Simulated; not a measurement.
# In3La, r2SCAN: a self-consistent calculation at fixed positions

Program: an electronic-structure code (development build), plane waves with its own PAW datasets. The cell is a known structure type with other elements put in, at an estimated volume, with no exact symmetry. It was generated, and needn't be a real material.

## Input

Lengths are in Å, energies in eV and positions fractional. Keys for the starting density, mixing and convergence are left out.

```yaml
crystal:
  lattice:
    - [4.6847854, -0.02617483, -0.02225726]
    - [-0.02617483, 4.71622716, -0.04910171]
    - [-0.02225726, -0.04910171, 4.73095171]
  atoms:
    - { symbol: In, position: [0.972186, 0.514479, 0.436432] }
    - { symbol: In, position: [0.503305, 0.987977, 0.547316] }
    - { symbol: In, position: [0.481594, 0.455157, 0.014711] }
    - { symbol: La, position: [0.969347, 0.997581, 0.044876] }
kpoints:
  mp_grid: { grid: [4, 4, 4], shift: [0.5, 0.5, 0.0] }
magnetization:
  spin_polarized: false
scf:
  occupations: { method: fermi_dirac }
  lower_state_search: "off"
hamiltonian:
  pseudopotentials: { kind: paw }
  xc: r2scan
basis:
  ecutwfc: 500
```

## Result

- Free energy: -23101.8539 eV per cell, -5775.4635 eV per atom (its zero depends on the PAW datasets)
- Energy extrapolated to zero smearing: -23101.8253 eV per cell
- Valence electrons: 50
- k-points at the start of the run: 32
- Spin: not polarised

Electrons near each atom are the smooth valence density's integral over a sphere (radii in Å: In 1.40, La 1.40). The spheres may overlap, only waves up to 11 Å⁻¹ are summed, and the values aren't ionic charges.

| Atom | Electrons |
|---|---|
| In 1 | 11.53 |
| In 2 | 11.47 |
| In 3 | 11.50 |
| La 4 | 8.32 |

Long-wave Fourier components of the smooth valence density, as its integral over the cell times exp(-iG·r), in electrons:

| h k l | d, Å | Re | Im |
|---|---|---|---|
| 0 0 1 | 4.730 | -2.22 | -3.89 |
| 0 1 0 | 4.715 | -2.72 | -1.04 |
| 1 0 0 | 4.684 | -3.38 | 2.14 |
| 0 1 -1 | 3.375 | -3.65 | -8.61 |
| 1 0 -1 | 3.345 | -4.08 | 4.56 |
| 1 -1 0 | 3.342 | -3.47 | -1.90 |
| 1 0 1 | 3.312 | -2.75 | -7.65 |
| 0 1 1 | 3.305 | -3.85 | 1.52 |
| 1 1 0 | 3.305 | -4.32 | 2.99 |
| 1 -1 1 | 2.740 | 21.8 | -0.49 |
| 1 1 -1 | 2.737 | 22.1 | 5.02 |
| 1 -1 -1 | 2.719 | 23.3 | 1.37 |
| 1 1 1 | 2.682 | 22.2 | 3.33 |
| 0 0 2 | 2.365 | 16.8 | -1.43 |

This state isn't known to be the ground state.
